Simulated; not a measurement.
# AsH2, Hartree-Fock: a self-consistent calculation at fixed positions

Program: an electronic-structure code (development build), plane waves with its own PAW datasets. The cell is a known structure type with other elements put in, at an estimated volume. It was generated, and needn't be a real material.

## Input

Lengths are in Å, energies in eV and positions fractional. Keys for the starting density, mixing and convergence are left out.

```yaml
crystal:
  lattice:
    - [0.0, 2.469298, 2.469298]
    - [2.469298, 0.0, 2.469298]
    - [2.469298, 2.469298, 0.0]
  atoms:
    - { symbol: As, position: [0.0, 0.0, 0.0] }
    - { symbol: H, position: [0.25, 0.25, 0.25] }
    - { symbol: H, position: [0.75, 0.75, 0.75] }
kpoints:
  mp_grid: { grid: [4, 4, 4], shift: [0, 0, 0] }
magnetization:
  spin_polarized: false
scf:
  occupations: { method: fermi_dirac, width: 0.0615 }
hamiltonian:
  pseudopotentials: { kind: paw }
  xc: hf
basis:
  ecutwfc: 420
```

## Result

The hybrid ran on the mesh above. Its free energy and density were then corrected to a 6×6×6 mesh, by adding the change that a PBE run showed between the two meshes.

- Free energy: -4842.4789 eV per cell, -1614.1596 eV per atom (its zero depends on the PAW datasets)
- Valence electrons: 17
- k-points at the start of the run: 8
- Spin: not polarised

Electrons near each atom are the smooth valence density's integral over a sphere (radii in Å: As 1.40, H 0.66). The spheres may overlap, only waves up to 11 Å⁻¹ are summed, and the values aren't ionic charges.

| Atom | Electrons |
|---|---|
| As 1 | 13.59 |
| H 2 | 0.59 |
| H 3 | 0.59 |

Long-wave Fourier components of the smooth valence density, as its integral over the cell times exp(-iG·r), in electrons:

| h k l | d, Å | Re | Im |
|---|---|---|---|
| 0 0 1 | 2.851 | 9.57 | 0.00 |
| 0 1 0 | 2.851 | 9.57 | 0.00 |
| 1 0 0 | 2.851 | 9.57 | 0.00 |
| 1 1 1 | 2.851 | 9.57 | 0.00 |
| 0 1 1 | 2.469 | 7.46 | 0.00 |
| 1 0 1 | 2.469 | 7.46 | 0.00 |
| 1 1 0 | 2.469 | 7.46 | 0.00 |
| 1 2 1 | 1.746 | 6.84 | 0.00 |
| 2 1 1 | 1.746 | 6.84 | 0.00 |
| 0 1 -1 | 1.746 | 6.84 | 0.00 |
| 1 0 -1 | 1.746 | 6.84 | 0.00 |
| 1 1 2 | 1.746 | 6.84 | 0.00 |
| 1 -1 0 | 1.746 | 6.84 | 0.00 |
| 0 1 2 | 1.489 | 5.10 | 0.00 |

A later search on this cell and these settings reached a lower state, so the state above isn't the ground state.
